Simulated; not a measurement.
# Se, a composed functional: a self-consistent calculation at fixed positions

Program: an electronic-structure code (development build), plane waves with its own PAW datasets. The system is an isolated atom, molecule or cluster in a periodic box.

## Input

Lengths are in Å, energies in eV and positions fractional. Keys for the starting density, mixing and convergence are left out.

```yaml
crystal:
  lattice:
    - [9.486173, 0.0, 0.0]
    - [0.0, 11.581573, 0.0]
    - [0.0, 0.0, 10.212003]
  atoms:
    - { symbol: Se, position: [0.492822, 0.28022, 0.090346] }
kpoints:
  mp_grid: { grid: [1, 1, 1], shift: [0.0, 0.0, 0.0] }
magnetization:
  spin_polarized: false
scf:
  occupations: { method: fermi_dirac }
  lower_state_search: "off"
hamiltonian:
  pseudopotentials: { kind: paw }
  xc: { exchange: rpw86, correlation: lyp }
basis:
  ecutwfc: 420
```

## Result

- Free energy: -5500.0258 eV per cell, -5500.0258 eV per atom (its zero depends on the PAW datasets)
- Energy extrapolated to zero smearing: -5499.8349 eV per cell
- Valence electrons: 16
- k-points at the start of the run: 1
- Spin: not polarised

Electrons near each atom are the smooth valence density's integral over a sphere (radii in Å: Se 1.40). The spheres may overlap, only waves up to 11 Å⁻¹ are summed, and the values aren't ionic charges.

| Atom | Electrons |
|---|---|
| Se 1 | 14.41 |

Long-wave Fourier components of the smooth valence density, as its integral over the cell times exp(-iG·r), in electrons:

| h k l | d, Å | Re | Im |
|---|---|---|---|
| 0 1 0 | 11.582 | -2.92 | -15.2 |
| 0 0 1 | 10.212 | 12.9 | -8.24 |
| 1 0 0 | 9.486 | -15.2 | -0.69 |
| 0 1 1 | 7.660 | -10.2 | -10.8 |
| 0 1 -1 | 7.660 | 5.48 | -13.8 |
| 1 1 0 | 7.339 | 2.13 | 14.6 |
| 1 -1 0 | 7.339 | 3.43 | -14.3 |
| 1 0 1 | 6.950 | -12.7 | 7.30 |
| 1 0 -1 | 6.950 | -12.0 | -8.41 |
| 1 1 1 | 5.960 | 9.27 | 10.7 |
| 1 1 -1 | 5.960 | -5.82 | 12.9 |
| 1 -1 1 | 5.960 | -4.63 | -13.4 |
| 1 -1 -1 | 5.960 | 10.2 | -9.86 |
| 0 2 0 | 5.791 | -13.1 | 5.22 |

This state isn't known to be the ground state.
